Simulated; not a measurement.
# ZrCo3B2, a composed functional: a self-consistent calculation at fixed positions

Program: an electronic-structure code (development build), plane waves with its own PAW datasets. The cell matches entry 1510632 of the Crystallography Open Database, at 0.993 times its volume per atom.

## Input

Lengths are in Å, energies in eV and positions fractional. Keys for the starting density, mixing and convergence are left out.

```yaml
crystal:
  lattice:
    - [2.425931, 4.201835, 0.0]
    - [-2.425931, 4.201835, 0.0]
    - [0.0, 0.0, 3.036031]
  atoms:
    - { symbol: Zr, position: [0.0, 0.0, 0.0] }
    - { symbol: Co, position: [0.5, 0.5, 0.5] }
    - { symbol: Co, position: [0.5, 0.0, 0.5] }
    - { symbol: Co, position: [0.0, 0.5, 0.5] }
    - { symbol: B, position: [0.3333, 0.3334, 0.0] }
    - { symbol: B, position: [0.6666, 0.6667, 0.0] }
kpoints:
  mp_grid: { grid: [4, 4, 6], shift: [0.0, 0.0, 0.5] }
magnetization:
  spin_polarized: false
scf:
  occupations: { method: fermi_dirac }
  lower_state_search: "off"
hamiltonian:
  pseudopotentials: { kind: paw }
  xc: { exchange: rpbe, correlation: lyp }
basis:
  ecutwfc: 420
```

## Result

- Free energy: -19899.5503 eV per cell, -3316.5917 eV per atom (its zero depends on the PAW datasets)
- Energy extrapolated to zero smearing: -19899.4877 eV per cell
- Valence electrons: 69
- k-points at the start of the run: 21
- Spin: not polarised

Electrons near each atom are the smooth valence density's integral over a sphere (radii in Å: Zr 1.40, Co 1.39, B 1.15). The spheres may overlap, only waves up to 11 Å⁻¹ are summed, and the values aren't ionic charges.

| Atom | Electrons |
|---|---|
| Zr 1 | 9.96 |
| Co 2 | 17.60 |
| Co 3 | 17.60 |
| Co 4 | 17.60 |
| B 5 | 3.16 |
| B 6 | 3.16 |

Long-wave Fourier components of the smooth valence density, as its integral over the cell times exp(-iG·r), in electrons:

| h k l | d, Å | Re | Im |
|---|---|---|---|
| 0 1 0 | 4.202 | -8.39 | 0.00 |
| 1 0 0 | 4.202 | -8.39 | 0.00 |
| 1 1 0 | 4.202 | -8.39 | 0.00 |
| 0 0 1 | 3.036 | -29.3 | 0.00 |
| 0 1 1 | 2.461 | 14.8 | 0.00 |
| 0 1 -1 | 2.461 | 14.8 | 0.00 |
| 1 0 1 | 2.461 | 14.8 | 0.00 |
| 1 0 -1 | 2.461 | 14.8 | 0.00 |
| 1 1 1 | 2.461 | 14.8 | 0.00 |
| 1 1 -1 | 2.461 | 14.8 | 0.00 |
| 1 -1 0 | 2.426 | -4.90 | 0.00 |
| 1 2 0 | 2.426 | -4.90 | 0.00 |
| 2 1 0 | 2.426 | -4.90 | 0.00 |
| 0 2 0 | 2.101 | 32.7 | 0.00 |

This state isn't known to be the ground state.
